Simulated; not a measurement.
# LaMg3, PBE: a self-consistent calculation at fixed positions

Program: an electronic-structure code (development build), plane waves with its own PAW datasets. The cell is a slab in vacuum. It was generated, and needn't be a real material.

## Input

Lengths are in Å, energies in eV and positions fractional. Keys for the starting density, mixing and convergence are left out.

```yaml
crystal:
  lattice:
    - [5.371489, 0.0, 0.0]
    - [2.351353, 4.585377, 0.0]
    - [0.0, 0.0, 11.550477]
  atoms:
    - { symbol: La, position: [0.106278, 0.11435, 0.115303] }
    - { symbol: Mg, position: [0.767883, 0.879238, 0.324411] }
    - { symbol: Mg, position: [0.431229, 0.492517, 0.243286] }
    - { symbol: Mg, position: [0.71419, 0.857472, 0.045508] }
kpoints:
  mp_grid: { grid: [4, 4, 1], shift: [0.5, 0.5, 0.0] }
magnetization:
  spin_polarized: false
scf:
  occupations: { method: fermi_dirac }
  lower_state_search: "off"
hamiltonian:
  pseudopotentials: { kind: paw }
  xc: pbe
basis:
  ecutwfc: 420
```

## Result

- Free energy: -12018.7066 eV per cell, -3004.6766 eV per atom (its zero depends on the PAW datasets)
- Energy extrapolated to zero smearing: -12018.6166 eV per cell
- Valence electrons: 41
- k-points at the start of the run: 8
- Spin: not polarised

Electrons near each atom are the smooth valence density's integral over a sphere (radii in Å: La 1.40, Mg 1.40). The spheres may overlap, only waves up to 11 Å⁻¹ are summed, and the values aren't ionic charges.

| Atom | Electrons |
|---|---|
| La 1 | 8.21 |
| Mg 2 | 8.72 |
| Mg 3 | 8.82 |
| Mg 4 | 8.89 |

Long-wave Fourier components of the smooth valence density, as its integral over the cell times exp(-iG·r), in electrons:

| h k l | d, Å | Re | Im |
|---|---|---|---|
| 0 0 1 | 11.550 | 12.9 | -27.8 |
| 0 0 2 | 5.775 | -5.81 | -6.53 |
| 1 0 0 | 4.780 | -3.19 | 8.60 |
| 0 1 0 | 4.585 | 7.88 | 7.33 |
| 1 1 0 | 4.486 | -3.71 | 7.52 |
| 1 0 1 | 4.417 | 4.58 | 4.71 |
| 1 0 -1 | 4.417 | -2.22 | -2.75 |
| 0 1 1 | 4.262 | 8.97 | -1.22 |
| 0 1 -1 | 4.262 | 1.67 | 2.38 |
| 1 1 1 | 4.182 | 2.75 | -5.20 |
| 1 1 -1 | 4.182 | -10.0 | -2.11 |
| 0 0 3 | 3.850 | 8.51 | -1.52 |
| 1 0 2 | 3.682 | -0.09 | 2.60 |
| 1 0 -2 | 3.682 | 10.9 | 6.39 |

This state isn't known to be the ground state.
